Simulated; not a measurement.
# SnH3F, PBE: a self-consistent calculation at fixed positions

Program: an electronic-structure code (development build), plane waves with its own PAW datasets. The system is an isolated atom, molecule or cluster in a periodic box.

## Input

Lengths are in Å, energies in eV and positions fractional. Keys for the starting density, mixing and convergence are left out.

```yaml
crystal:
  lattice:
    - [11.78326, 0.0, 0.0]
    - [0.0, 12.2518, 0.0]
    - [0.0, 0.0, 12.061893]
  atoms:
    - { symbol: Sn, position: [0.471095687, 0.505740538, 0.449122384] }
    - { symbol: H, position: [0.39875033, 0.381464236, 0.431485434] }
    - { symbol: H, position: [0.396632465, 0.618535764, 0.387470165] }
    - { symbol: H, position: [0.603367535, 0.512527293, 0.391115278] }
    - { symbol: F, position: [0.472583477, 0.548028793, 0.612529835] }
kpoints:
  mp_grid: { grid: [1, 1, 1], shift: [0.0, 0.0, 0.0] }
magnetization:
  spin_polarized: false
scf:
  occupations: { method: fermi_dirac, width: 0.0632 }
  lower_state_search: "off"
hamiltonian:
  pseudopotentials: { kind: paw }
  xc: pbe
basis:
  ecutwfc: 420
```

## Result

- Free energy: -6879.0031 eV per cell, -1375.8006 eV per atom (its zero depends on the PAW datasets)
- Energy extrapolated to zero smearing: -6879.0031 eV per cell
- Valence electrons: 24
- k-points at the start of the run: 1
- Spin: not polarised

Electrons near each atom are the smooth valence density's integral over a sphere (radii in Å: Sn 1.40, H 0.66, F 0.96). The spheres may overlap, only waves up to 11 Å⁻¹ are summed, and the values aren't ionic charges.

| Atom | Electrons |
|---|---|
| Sn 1 | 12.42 |
| H 2 | 0.63 |
| H 3 | 0.62 |
| H 4 | 0.65 |
| F 5 | 6.64 |

Long-wave Fourier components of the smooth valence density, as its integral over the cell times exp(-iG·r), in electrons:

| h k l | d, Å | Re | Im |
|---|---|---|---|
| 0 1 0 | 12.252 | -22.4 | 2.72 |
| 0 0 1 | 12.062 | -20.3 | -1.17 |
| 1 0 0 | 11.783 | -22.3 | -4.20 |
| 0 1 1 | 8.595 | 18.0 | -1.02 |
| 0 1 -1 | 8.595 | 20.0 | -2.98 |
| 1 1 0 | 8.493 | 21.3 | 1.11 |
| 1 -1 0 | 8.493 | 20.5 | 6.28 |
| 1 0 1 | 8.429 | 18.7 | 4.31 |
| 1 0 -1 | 8.429 | 19.0 | 2.89 |
| 1 1 1 | 6.944 | -16.9 | -1.74 |
| 1 1 -1 | 6.944 | -19.0 | -0.80 |
| 1 -1 1 | 6.944 | -18.4 | -5.84 |
| 1 -1 -1 | 6.944 | -16.5 | -4.38 |
| 0 2 0 | 6.126 | 18.3 | -4.89 |

This state isn't known to be the ground state.
